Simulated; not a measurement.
# NdGa3, PBE: a self-consistent calculation at fixed positions

Program: an electronic-structure code (development build), plane waves with its own PAW datasets. The cell is a crystal's, with a point defect. It was generated, and needn't be a real material.

## Input

Lengths are in Å, energies in eV and positions fractional. Keys for the starting density, mixing and convergence are left out.

```yaml
crystal:
  lattice:
    - [0.041375, 4.127102, 0.096267]
    - [4.156563, 0.041375, -0.008453]
    - [2.109465, 1.9647, -5.096073]
  atoms:
    - { symbol: Nd, position: [0.607979, 0.580464, 0.833077], spin: 3.0 }
    - { symbol: Ga, position: [0.903734, 0.97571, 0.069457] }
    - { symbol: Ga, position: [0.821767, 0.319558, 0.379425] }
    - { symbol: Ga, position: [0.314439, 0.815929, 0.373537] }
kpoints:
  mp_grid: { grid: [5, 5, 4], shift: [0.5, 0.0, 0.5] }
magnetization:
  spin_polarized: true
scf:
  occupations: { method: fermi_dirac }
hamiltonian:
  pseudopotentials: { kind: paw }
  xc: pbe
basis:
  ecutwfc: 420
```

## Result

- Free energy: -18681.3413 eV per cell, -4670.3353 eV per atom (its zero depends on the PAW datasets)
- Energy extrapolated to zero smearing: -18681.2680 eV per cell
- Valence electrons: 53
- k-points at the start of the run: 50
- Spin: collinear
- Total spin moment of the cell: about 3.4 μB

Electrons near each atom are the smooth valence density's integral over a sphere (radii in Å: Nd 1.40, Ga 1.40). The spheres may overlap, only waves up to 11 Å⁻¹ are summed, and the values aren't ionic charges. The spin moments are the program's own, from other spheres that don't overlap.

| Atom | Electrons | Spin moment, μB |
|---|---|---|
| Nd 1 | 11.55 | 3.21 |
| Ga 2 | 12.23 | -0.01 |
| Ga 3 | 12.01 | 0.00 |
| Ga 4 | 12.04 | 0.00 |

Long-wave Fourier components of the smooth valence density, as its integral over the cell times exp(-iG·r), in electrons:

| h k l | d, Å | Re | Im |
|---|---|---|---|
| 0 0 1 | 5.136 | -0.69 | -11.4 |
| 1 0 0 | 3.890 | 2.24 | 11.1 |
| 0 1 1 | 3.859 | 3.16 | -7.06 |
| 0 1 0 | 3.846 | 2.51 | 5.74 |
| 1 0 1 | 3.766 | 1.46 | -1.54 |
| 1 1 1 | 2.957 | -3.05 | 3.38 |
| 1 -1 0 | 2.898 | -3.67 | 2.86 |
| 1 0 -1 | 2.697 | 5.11 | 13.1 |
| 0 1 2 | 2.649 | 6.06 | -11.8 |
| 0 1 -1 | 2.636 | 6.82 | 10.3 |
| 1 1 0 | 2.596 | 19.0 | -11.8 |
| 1 0 2 | 2.576 | 7.60 | -6.51 |
| 0 0 2 | 2.568 | 3.12 | 14.6 |
| 1 -1 -1 | 2.564 | 18.7 | -10.1 |

This state isn't known to be the ground state. An open f shell has many self-consistent states, and a run often ends in a higher one.
